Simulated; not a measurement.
# Sn2Cd2S8Li4, PBE: a self-consistent calculation at fixed positions

Program: an electronic-structure code (development build), plane waves with its own PAW datasets. The cell is a slab in vacuum. It was generated, and needn't be a real material.

## Input

Lengths are in Å, energies in eV and positions fractional. Keys for the starting density, mixing and convergence are left out.

```yaml
crystal:
  lattice:
    - [7.900999, 0.0, 0.0]
    - [-0.000275, -6.466771, 0.0]
    - [0.0, 0.0, 15.525291]
  atoms:
    - { symbol: Sn, position: [0.482413, 0.800068, 0.068428] }
    - { symbol: Sn, position: [0.992754, 0.28751, 0.36596] }
    - { symbol: Cd, position: [0.485755, 0.282481, 0.374577] }
    - { symbol: Cd, position: [0.005917, 0.803472, 0.054759] }
    - { symbol: S, position: [0.494569, 0.176272, 0.081064] }
    - { symbol: S, position: [0.000211, 0.655042, 0.3584] }
    - { symbol: S, position: [0.485008, 0.67383, 0.372552] }
    - { symbol: S, position: [0.986923, 0.184313, 0.067555] }
    - { symbol: S, position: [0.262334, 0.696277, 0.141686] }
    - { symbol: S, position: [0.262946, 0.159107, 0.291224] }
    - { symbol: S, position: [0.743198, 0.69312, 0.141866] }
    - { symbol: S, position: [0.769833, 0.170649, 0.293629] }
    - { symbol: Li, position: [0.241845, 0.285873, 0.137556] }
    - { symbol: Li, position: [0.230971, 0.787403, 0.295753] }
    - { symbol: Li, position: [0.740046, 0.299315, 0.138887] }
    - { symbol: Li, position: [0.773501, 0.784621, 0.299709] }
kpoints:
  mp_grid: { grid: [3, 3, 1], shift: [0.5, 0.5, 0.0] }
magnetization:
  spin_polarized: false
scf:
  occupations: { method: fermi_dirac }
  lower_state_search: "off"
hamiltonian:
  pseudopotentials: { kind: paw }
  xc: pbe
basis:
  ecutwfc: 420
```

## Result

- Free energy: -36598.6169 eV per cell, -2287.4136 eV per atom (its zero depends on the PAW datasets)
- Energy extrapolated to zero smearing: -36598.4454 eV per cell
- Valence electrons: 128
- k-points at the start of the run: 5
- Spin: not polarised

Electrons near each atom are the smooth valence density's integral over a sphere (radii in Å: Sn 1.40, Cd 1.40, S 1.32, Li 1.40). The spheres may overlap, only waves up to 11 Å⁻¹ are summed, and the values aren't ionic charges.

| Atom | Electrons |
|---|---|
| Sn 1 | 12.40 |
| Sn 2 | 12.35 |
| Cd 3 | 18.73 |
| Cd 4 | 18.67 |
| S 5 | 5.27 |
| S 6 | 5.34 |
| S 7 | 5.14 |
| S 8 | 5.21 |
| S 9 | 5.48 |
| S 10 | 5.33 |
| S 11 | 5.28 |
| S 12 | 5.41 |
| Li 13 | 2.86 |
| Li 14 | 2.98 |
| Li 15 | 2.90 |
| Li 16 | 2.90 |

Long-wave Fourier components of the smooth valence density, as its integral over the cell times exp(-iG·r), in electrons:

| h k l | d, Å | Re | Im |
|---|---|---|---|
| 0 0 1 | 15.525 | 16.9 | -80.7 |
| 1 0 0 | 7.901 | 0.37 | -3.42 |
| 0 0 2 | 7.763 | 9.38 | 4.45 |
| 1 0 1 | 7.042 | 8.85 | 1.84 |
| 1 0 -1 | 7.042 | 12.6 | -2.99 |
| 0 1 0 | 6.467 | 3.80 | -0.54 |
| 0 1 1 | 5.970 | 7.78 | 35.7 |
| 0 1 -1 | 5.970 | 23.9 | 34.2 |
| 1 0 2 | 5.537 | 4.19 | -8.06 |
| 1 0 -2 | 5.537 | 3.95 | 5.97 |
| 0 0 3 | 5.175 | 40.5 | -55.6 |
| 1 -1 0 | 5.004 | 1.45 | -11.5 |
| 1 1 0 | 5.004 | 4.29 | 10.1 |
| 0 1 2 | 4.969 | 41.8 | 3.67 |

This state isn't known to be the ground state.
